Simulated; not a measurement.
# Zr4C6, a composed functional: a self-consistent calculation at fixed positions

Program: an electronic-structure code (development build), plane waves with its own PAW datasets. The cell is a known structure type with other elements put in, at an estimated volume. It was generated, and needn't be a real material.

## Input

Lengths are in Å, energies in eV and positions fractional. Keys for the starting density, mixing and convergence are left out.

```yaml
crystal:
  lattice:
    - [-4.079103, 0.0, 2.374294]
    - [4.079103, 0.0, 2.374294]
    - [0.0, 5.941133, 2.374294]
  atoms:
    - { symbol: Zr, position: [0.767, 0.125, 0.108] }
    - { symbol: Zr, position: [0.233, 0.875, 0.892] }
    - { symbol: Zr, position: [0.875, 0.017, 0.608] }
    - { symbol: Zr, position: [0.625, 0.483, 0.392] }
    - { symbol: C, position: [0.52, 0.52, 0.0] }
    - { symbol: C, position: [0.27, 0.77, 0.5] }
    - { symbol: C, position: [0.193, 0.567, 0.24] }
    - { symbol: C, position: [0.807, 0.433, 0.76] }
    - { symbol: C, position: [0.317, 0.443, 0.74] }
    - { symbol: C, position: [0.183, 0.057, 0.26] }
kpoints:
  mp_grid: { grid: [3, 3, 2], shift: [0, 0, 0] }
magnetization:
  spin_polarized: false
scf:
  occupations: { method: fermi_dirac }
hamiltonian:
  pseudopotentials: { kind: paw }
  xc: { exchange: pbesol, correlation: pbesol, exx: { coeff: 0.13 } }
basis:
  ecutwfc: 420
```

## Result

The hybrid ran on the mesh above. Its free energy and density were then corrected to a 5×5×3 mesh, by adding the change that a PBEsol run showed between the two meshes.

- Free energy: -18026.0237 eV per cell, -1802.6024 eV per atom (its zero depends on the PAW datasets)
- Valence electrons: 72
- k-points at the start of the run: 8
- Spin: not polarised

Electrons near each atom are the smooth valence density's integral over a sphere (radii in Å: Zr 1.40, C 1.06). The spheres may overlap, only waves up to 11 Å⁻¹ are summed, and the values aren't ionic charges.

| Atom | Electrons |
|---|---|
| Zr 1 | 10.30 |
| Zr 2 | 10.30 |
| Zr 3 | 10.30 |
| Zr 4 | 10.30 |
| C 5 | 3.40 |
| C 6 | 3.40 |
| C 7 | 3.59 |
| C 8 | 3.59 |
| C 9 | 3.59 |
| C 10 | 3.59 |

Long-wave Fourier components of the smooth valence density, as its integral over the cell times exp(-iG·r), in electrons:

| h k l | d, Å | Re | Im |
|---|---|---|---|
| 0 1 0 | 3.879 | 3.16 | -0.47 |
| 0 1 1 | 3.879 | 0.47 | 3.16 |
| 1 0 0 | 3.879 | 0.47 | 3.16 |
| 1 0 1 | 3.879 | 3.16 | -0.47 |
| 1 -1 1 | 3.363 | -8.68 | 0.00 |
| 1 -1 -1 | 3.363 | -8.68 | 0.00 |
| 0 0 2 | 2.971 | 0.37 | 0.00 |
| 0 1 2 | 2.850 | -3.63 | -6.61 |
| 0 1 -1 | 2.850 | 6.61 | -3.63 |
| 1 0 2 | 2.850 | 6.61 | -3.63 |
| 1 0 -1 | 2.850 | -3.63 | -6.61 |
| 1 -1 2 | 2.401 | 13.8 | 0.00 |
| 1 -1 -2 | 2.401 | -13.8 | 0.00 |
| 1 -2 0 | 2.315 | -6.82 | 6.87 |

This state isn't known to be the ground state.
